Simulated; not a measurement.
# Sm2Pd2Rb2O6, PBE: a self-consistent calculation at fixed positions

Program: an electronic-structure code (development build), plane waves with its own PAW datasets. The cell is a known structure type with other elements put in, then strained and with its atoms displaced. It was generated, and needn't be a real material.

## Input

Lengths are in Å, energies in eV and positions fractional. Keys for the starting density, mixing and convergence are left out.

```yaml
crystal:
  lattice:
    - [-0.148074, 3.959983, -0.060383]
    - [6.711496, -2.226929, -0.121044]
    - [2.04915, 0.039008, -7.056095]
  atoms:
    - { symbol: Sm, position: [0.628961, 0.296759, 0.936876] }
    - { symbol: Sm, position: [0.373415, 0.717446, 0.074518] }
    - { symbol: Pd, position: [0.019364, 0.007422, 0.240451] }
    - { symbol: Pd, position: [0.995329, 0.992873, 0.792705] }
    - { symbol: Rb, position: [0.34446, 0.70712, 0.567798] }
    - { symbol: Rb, position: [0.663743, 0.26958, 0.437561] }
    - { symbol: O, position: [0.81448, 0.653037, 0.869451] }
    - { symbol: O, position: [0.162409, 0.362368, 0.133685] }
    - { symbol: O, position: [0.47516, 0.990264, 0.805137] }
    - { symbol: O, position: [0.50869, 0.003778, 0.197166] }
    - { symbol: O, position: [0.204515, 0.31627, 0.732709] }
    - { symbol: O, position: [0.873778, 0.668869, 0.28032] }
kpoints:
  mp_grid: { grid: [5, 3, 3], shift: [0.0, 0.0, 0.5] }
magnetization:
  spin_polarized: false
scf:
  occupations: { method: fermi_dirac }
  lower_state_search: "off"
hamiltonian:
  pseudopotentials: { kind: paw }
  xc: pbe
basis:
  ecutwfc: 420
```

## Result

- Free energy: -40371.5340 eV per cell, -3364.2945 eV per atom (its zero depends on the PAW datasets)
- Energy extrapolated to zero smearing: -40370.8068 eV per cell
- Valence electrons: 122
- k-points at the start of the run: 23
- Spin: not polarised

Electrons near each atom are the smooth valence density's integral over a sphere (radii in Å: Sm 1.40, Pd 1.40, Rb 1.40, O 0.95). The spheres may overlap, only waves up to 11 Å⁻¹ are summed, and the values aren't ionic charges.

| Atom | Electrons |
|---|---|
| Sm 1 | 13.77 |
| Sm 2 | 13.80 |
| Pd 3 | 17.48 |
| Pd 4 | 17.67 |
| Rb 5 | 7.55 |
| Rb 6 | 7.56 |
| O 7 | 5.60 |
| O 8 | 5.59 |
| O 9 | 5.74 |
| O 10 | 5.73 |
| O 11 | 5.61 |
| O 12 | 5.57 |

Long-wave Fourier components of the smooth valence density, as its integral over the cell times exp(-iG·r), in electrons:

| h k l | d, Å | Re | Im |
|---|---|---|---|
| 0 0 1 | 7.005 | 26.5 | -1.28 |
| 0 1 0 | 6.316 | 21.9 | 0.39 |
| 0 1 1 | 5.608 | 8.22 | -0.17 |
| 0 1 -1 | 4.114 | -4.51 | 0.60 |
| 1 -1 0 | 3.860 | 7.70 | -2.28 |
| 1 0 0 | 3.686 | 6.15 | -2.37 |
| 0 1 2 | 3.551 | -20.4 | 4.44 |
| 0 0 2 | 3.502 | -21.9 | 4.77 |
| 1 -1 -1 | 3.469 | -2.54 | -4.10 |
| 1 0 1 | 3.435 | -6.12 | -2.41 |
| 1 -1 1 | 3.299 | 2.82 | 2.89 |
| 0 2 1 | 3.273 | -6.66 | 2.49 |
| 0 2 0 | 3.158 | 1.26 | 0.21 |
| 1 0 -1 | 3.113 | -2.36 | 2.48 |

This state isn't known to be the ground state.
